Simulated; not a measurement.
# Au2Gd2, PBE: a self-consistent calculation at fixed positions

Program: an electronic-structure code (development build), plane waves with its own PAW datasets. The cell is a known structure type with other elements put in, at an estimated volume, with no exact symmetry. It was generated, and needn't be a real material.

## Input

Lengths are in Å, energies in eV and positions fractional. Keys for the starting density, mixing and convergence are left out.

```yaml
crystal:
  lattice:
    - [3.778402, 0.036205, 0.00363]
    - [0.07241, 7.538114, 0.0994]
    - [0.00363, 0.0497, 3.480971]
  atoms:
    - { symbol: Au, position: [0.967991, 0.0159845, 0.032885] }
    - { symbol: Gd, position: [0.503902, 0.25326, 0.527567], spin: 5.76, spin_axis: [0.0, 0.0, 1.0] }
    - { symbol: Au, position: [0.967991, 0.5159845, 0.032885] }
    - { symbol: Gd, position: [0.503902, 0.75326, 0.527567], spin: 5.76, spin_axis: [0.86603, 0.0, -0.5] }
kpoints:
  mp_grid: { grid: [5, 3, 5], shift: [0.0, 0.0, 0.5] }
magnetization:
  noncollinear: true
  spin_orbit: false
scf:
  occupations: { method: fermi_dirac, width: 0.0346 }
hamiltonian:
  pseudopotentials: { kind: paw }
  xc: pbe
basis:
  ecutwfc: 420
```

## Result

The moments were held by a constraint that the input above leaves out: spin_locking {"lock_directions": true}.

- Free energy: -44966.3278 eV per cell, -11241.5819 eV per atom (its zero depends on the PAW datasets)
- Energy extrapolated to zero smearing: -44966.3204 eV per cell
- Valence electrons: 74
- k-points at the start of the run: 38
- Spin: spinor wavefunctions
- Total spin moment of the cell: about (6.1, 0.0, 3.5) μB

Electrons near each atom are the smooth valence density's integral over a sphere (radii in Å: Au 1.40, Gd 1.40). The spheres may overlap, only waves up to 11 Å⁻¹ are summed, and the values aren't ionic charges. The spin moments are the program's own, under a smooth weight round each atom that overlaps its neighbours', so an atom can show some of a neighbour's spin and they needn't add up to the total.

| Atom | Electrons | Spin moment (x, y, z), μB |
|---|---|---|
| Au 1 | 17.85 | 0.00, 0.00, 0.00 |
| Gd 2 | 15.67 | 0.00, 0.00, 6.62 |
| Au 3 | 17.85 | 0.00, 0.00, 0.00 |
| Gd 4 | 15.67 | 5.74, 0.00, -3.31 |

Long-wave Fourier components of the smooth valence density, as the integral over the cell of the density times exp(-iG·r), in electrons:

| h k l | d, Å | Re | Im |
|---|---|---|---|
| 1 0 0 | 3.778 | 2.65 | 6.21 |
| 0 2 0 | 3.767 | 2.64 | -4.57 |
| 0 0 1 | 3.480 | 2.94 | -1.42 |
| 1 2 0 | 2.694 | 39.8 | -1.22 |
| 1 -2 0 | 2.643 | 37.4 | 8.38 |
| 0 2 1 | 2.592 | 36.2 | -11.8 |
| 1 0 1 | 2.562 | 37.4 | -3.61 |
| 1 0 -1 | 2.558 | 35.9 | 10.5 |
| 0 2 -1 | 2.522 | 37.0 | 2.42 |
| 1 2 1 | 2.152 | 1.04 | 0.27 |
| 1 -2 -1 | 2.123 | -1.60 | 6.04 |
| 1 2 -1 | 2.109 | 0.64 | 1.57 |
| 1 -2 1 | 2.086 | 0.72 | 5.08 |
| 2 0 0 | 1.889 | 23.5 | 4.41 |
